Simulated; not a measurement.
# Sr2Cl4, r2SCAN: a self-consistent calculation at fixed positions

Program: an electronic-structure code (development build), plane waves with its own PAW datasets. The cell is strained, with displaced atoms. It was generated, and needn't be a real material.

## Input

Lengths are in Å, energies in eV and positions fractional. Keys for the starting density, mixing and convergence are left out.

```yaml
crystal:
  lattice:
    - [-3.404965, 6.830453, 3.428921]
    - [3.399367, 0.003659, 3.416004]
    - [3.411487, 3.422719, -0.008462]
  atoms:
    - { symbol: Sr, position: [0.030845, 0.03916, 0.944327] }
    - { symbol: Sr, position: [0.497029, 0.399567, 0.098318] }
    - { symbol: Cl, position: [0.088411, 0.352263, 0.304658] }
    - { symbol: Cl, position: [0.603421, 0.836592, 0.333475] }
    - { symbol: Cl, position: [0.364151, 0.139733, 0.799697] }
    - { symbol: Cl, position: [0.823949, 0.512708, 0.875761] }
kpoints:
  mp_grid: { grid: [3, 5, 5], shift: [0.0, 0.5, 0.0] }
magnetization:
  spin_polarized: false
scf:
  occupations: { method: gaussian, width: 0.0113 }
  lower_state_search: "off"
hamiltonian:
  pseudopotentials: { kind: paw }
  xc: r2scan
basis:
  ecutwfc: 500
```

## Result

- Free energy: -11459.8644 eV per cell, -1909.9774 eV per atom (its zero depends on the PAW datasets)
- Energy extrapolated to zero smearing: -11459.8644 eV per cell
- Valence electrons: 48
- k-points at the start of the run: 38
- Spin: not polarised

Electrons near each atom are the smooth valence density's integral over a sphere (radii in Å: Sr 1.40, Cl 1.28). The spheres may overlap, only waves up to 11 Å⁻¹ are summed, and the values aren't ionic charges.

| Atom | Electrons |
|---|---|
| Sr 1 | 8.08 |
| Sr 2 | 8.11 |
| Cl 3 | 6.33 |
| Cl 4 | 6.31 |
| Cl 5 | 6.35 |
| Cl 6 | 6.33 |

Long-wave Fourier components of the smooth valence density, as its integral over the cell times exp(-iG·r), in electrons:

| h k l | d, Å | Re | Im |
|---|---|---|---|
| 1 0 0 | 7.892 | -1.21 | -0.31 |
| 1 0 1 | 4.127 | 2.73 | 3.82 |
| 0 1 0 | 4.121 | -1.19 | -8.42 |
| 0 1 1 | 4.110 | 0.43 | -1.04 |
| 0 0 1 | 3.955 | 11.5 | -2.18 |
| 2 0 0 | 3.946 | 11.5 | -2.35 |
| 1 1 1 | 3.942 | 12.2 | -0.01 |
| 1 -1 0 | 3.936 | 10.0 | -2.76 |
| 1 1 0 | 3.423 | -5.18 | -5.71 |
| 2 0 1 | 3.418 | -6.83 | -1.25 |
| 1 -1 -1 | 3.407 | -4.83 | -8.66 |
| 1 0 -1 | 3.142 | 0.70 | -2.87 |
| 2 1 1 | 3.137 | 0.82 | 1.36 |
| 2 -1 0 | 3.126 | -0.80 | 1.71 |

This state isn't known to be the ground state.
